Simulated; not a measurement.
# Rh3Pa, PBE: a self-consistent calculation at fixed positions

Program: an electronic-structure code (development build), plane waves with its own PAW datasets. The cell matches entry 1523566 of the Crystallography Open Database, at 0.989 times its volume per atom.

## Input

Lengths are in Å, energies in eV and positions fractional. Keys for the starting density, mixing and convergence are left out.

```yaml
crystal:
  lattice:
    - [4.022017, 0.0, 0.0]
    - [0.0, 4.022017, 0.0]
    - [0.0, 0.0, 4.022017]
  atoms:
    - { symbol: Rh, position: [0.0, 0.5, 0.5] }
    - { symbol: Rh, position: [0.5, 0.0, 0.5] }
    - { symbol: Rh, position: [0.5, 0.5, 0.0] }
    - { symbol: Pa, position: [0.0, 0.0, 0.0] }
kpoints:
  mp_grid: { grid: [5, 5, 5], shift: [0.5, 0.5, 0.5] }
magnetization:
  spin_polarized: false
scf:
  occupations: { method: fermi_dirac }
  lower_state_search: "off"
hamiltonian:
  pseudopotentials: { kind: paw }
  xc: pbe
basis:
  ecutwfc: 420
```

## Result

- Free energy: -32860.0461 eV per cell, -8215.0115 eV per atom (its zero depends on the PAW datasets)
- Energy extrapolated to zero smearing: -32859.9904 eV per cell
- Valence electrons: 64
- k-points at the start of the run: 10
- Spin: not polarised

Electrons near each atom are the smooth valence density's integral over a sphere (radii in Å: Rh 1.40, Pa 1.40). The spheres may overlap, only waves up to 11 Å⁻¹ are summed, and the values aren't ionic charges.

| Atom | Electrons |
|---|---|
| Rh 1 | 16.44 |
| Rh 2 | 16.44 |
| Rh 3 | 16.44 |
| Pa 4 | 9.99 |

Long-wave Fourier components of the smooth valence density, as its integral over the cell times exp(-iG·r), in electrons:

| h k l | d, Å | Re | Im |
|---|---|---|---|
| 0 0 1 | 4.022 | -5.85 | 0.00 |
| 0 1 0 | 4.022 | -5.85 | 0.00 |
| 1 0 0 | 4.022 | -5.85 | 0.00 |
| 0 1 1 | 2.844 | -6.00 | 0.00 |
| 0 1 -1 | 2.844 | -6.00 | 0.00 |
| 1 0 1 | 2.844 | -6.00 | 0.00 |
| 1 0 -1 | 2.844 | -6.00 | 0.00 |
| 1 1 0 | 2.844 | -6.00 | 0.00 |
| 1 -1 0 | 2.844 | -6.00 | 0.00 |
| 1 1 1 | 2.322 | 27.1 | 0.00 |
| 1 1 -1 | 2.322 | 27.1 | 0.00 |
| 1 -1 1 | 2.322 | 27.1 | 0.00 |
| 1 -1 -1 | 2.322 | 27.1 | 0.00 |
| 0 0 2 | 2.011 | 21.7 | 0.00 |

This state isn't known to be the ground state.
